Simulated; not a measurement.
# Li3Ge2Zr, HSE06: a self-consistent calculation at fixed positions

Program: an electronic-structure code (development build), plane waves with its own PAW datasets. The cell is a crystal's, with a point defect. It was generated, and needn't be a real material.

## Input

Lengths are in Å, energies in eV and positions fractional. Keys for the starting density, mixing and convergence are left out.

```yaml
crystal:
  lattice:
    - [4.81101, 0.047896, -0.102336]
    - [-2.364026, 4.130045, 0.000533]
    - [-2.52305, 1.285659, 6.272739]
  atoms:
    - { symbol: Li, position: [0.777861, 0.20437, 0.359625] }
    - { symbol: Li, position: [0.930516, 0.069279, 0.776615] }
    - { symbol: Li, position: [0.06219, 0.942779, 0.213686] }
    - { symbol: Ge, position: [0.606324, 0.36818, 0.89831] }
    - { symbol: Ge, position: [0.367718, 0.628706, 0.09413] }
    - { symbol: Zr, position: [0.485678, 0.490549, 0.4898] }
kpoints:
  mp_grid: { grid: [3, 3, 2], shift: [0, 0, 0] }
magnetization:
  spin_polarized: false
scf:
  occupations: { method: gaussian, width: 0.0215 }
hamiltonian:
  pseudopotentials: { kind: paw }
  xc: hse06
basis:
  ecutwfc: 420
```

## Result

The hybrid ran on the mesh above. Its free energy and density were then corrected to a 5×5×3 mesh, by adding the change that a PBE run showed between the two meshes.

- Free energy: -13389.7237 eV per cell, -2231.6206 eV per atom (its zero depends on the PAW datasets)
- Valence electrons: 49
- k-points at the start of the run: 10
- Spin: not polarised

Electrons near each atom are the smooth valence density's integral over a sphere (radii in Å: Li 1.40, Ge 1.40, Zr 1.40). The spheres may overlap, only waves up to 11 Å⁻¹ are summed, and the values aren't ionic charges.

| Atom | Electrons |
|---|---|
| Li 1 | 2.78 |
| Li 2 | 2.60 |
| Li 3 | 2.62 |
| Ge 4 | 12.81 |
| Ge 5 | 12.84 |
| Zr 6 | 10.02 |

Long-wave Fourier components of the smooth valence density, as its integral over the cell times exp(-iG·r), in electrons:

| h k l | d, Å | Re | Im |
|---|---|---|---|
| 0 0 1 | 6.233 | 10.1 | -2.08 |
| 0 1 0 | 4.074 | -18.5 | -2.83 |
| 1 0 0 | 4.052 | -19.8 | 0.16 |
| 1 -1 -1 | 4.050 | -16.5 | -2.34 |
| 1 0 -1 | 3.899 | 3.58 | -1.15 |
| 0 1 1 | 3.762 | 4.66 | 1.58 |
| 1 -1 0 | 3.741 | 8.32 | 1.34 |
| 0 1 -1 | 3.142 | -13.1 | 1.82 |
| 1 -1 -2 | 3.131 | -12.9 | 0.41 |
| 0 0 2 | 3.116 | 8.28 | 2.67 |
| 1 0 1 | 3.050 | -13.0 | -2.53 |
| 1 0 -2 | 2.861 | 1.29 | 0.01 |
| 0 1 2 | 2.747 | 2.43 | 0.21 |
| 1 -1 1 | 2.738 | 4.97 | 0.97 |

This state isn't known to be the ground state.
